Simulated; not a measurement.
# LaFeO2, HSE06: a self-consistent calculation at fixed positions

Program: an electronic-structure code (development build), plane waves with its own PAW datasets. The cell is a known structure type with other elements put in, then strained and with its atoms displaced. It was generated, and needn't be a real material.

## Input

Lengths are in Å, energies in eV and positions fractional. Keys for the starting density, mixing and convergence are left out.

```yaml
crystal:
  lattice:
    - [4.084036, -0.011655, 0.010619]
    - [-0.011655, 4.062795, 0.013452]
    - [0.009245, 0.011712, 3.532705]
  atoms:
    - { symbol: La, position: [0.492257, 0.464565, 0.55329], spin: 0.0 }
    - { symbol: Fe, position: [0.002142, 0.981486, 0.050352], spin: 4.0 }
    - { symbol: O, position: [0.527445, 0.977963, 0.984452], spin: 0.0 }
    - { symbol: O, position: [0.045695, 0.477111, 0.025646], spin: 0.0 }
kpoints:
  mp_grid: { grid: [3, 3, 3], shift: [0, 0, 0] }
magnetization:
  spin_polarized: true
scf:
  occupations: { method: fermi_dirac }
hamiltonian:
  pseudopotentials: { kind: paw }
  xc: hse06
basis:
  ecutwfc: 420
```

## Result

The hybrid ran on the mesh above. Its free energy and density were then corrected to a 5×5×5 mesh, by adding the change that a PBE run showed between the two meshes.

- Free energy: -11872.0761 eV per cell, -2968.0190 eV per atom (its zero depends on the PAW datasets)
- Valence electrons: 39
- k-points at the start of the run: 14
- Spin: collinear
- Total spin moment of the cell: about 3.5 μB

Electrons near each atom are the smooth valence density's integral over a sphere (radii in Å: La 1.40, Fe 1.40, O 0.95). The spheres may overlap, only waves up to 11 Å⁻¹ are summed, and the values aren't ionic charges. The spin moments are the program's own, from other spheres that don't overlap.

| Atom | Electrons | Spin moment, μB |
|---|---|---|
| La 1 | 8.12 | -0.06 |
| Fe 2 | 15.65 | 3.13 |
| O 3 | 5.73 | 0.06 |
| O 4 | 5.73 | 0.06 |

Long-wave Fourier components of the smooth valence density, as its integral over the cell times exp(-iG·r), in electrons:

| h k l | d, Å | Re | Im |
|---|---|---|---|
| 1 0 0 | 4.084 | 6.95 | -1.09 |
| 0 1 0 | 4.063 | 7.16 | 0.17 |
| 0 0 1 | 3.533 | 16.6 | -2.44 |
| 1 -1 0 | 2.889 | 6.60 | 1.12 |
| 1 1 0 | 2.872 | 5.74 | 2.92 |
| 1 0 1 | 2.679 | 12.7 | -5.86 |
| 0 1 1 | 2.675 | 13.4 | -1.42 |
| 1 0 -1 | 2.665 | 13.1 | 4.94 |
| 0 1 -1 | 2.657 | 12.4 | 5.00 |
| 1 1 1 | 2.238 | 0.12 | -0.99 |
| 1 -1 -1 | 2.237 | 0.49 | 3.78 |
| 1 -1 1 | 2.235 | 0.24 | -0.32 |
| 1 1 -1 | 2.219 | -0.20 | 3.01 |
| 2 0 0 | 2.042 | 15.8 | -2.86 |

This state isn't known to be the ground state. A hybrid can settle in a wrong state on a partly filled d or f shell, so these values are doubtful.
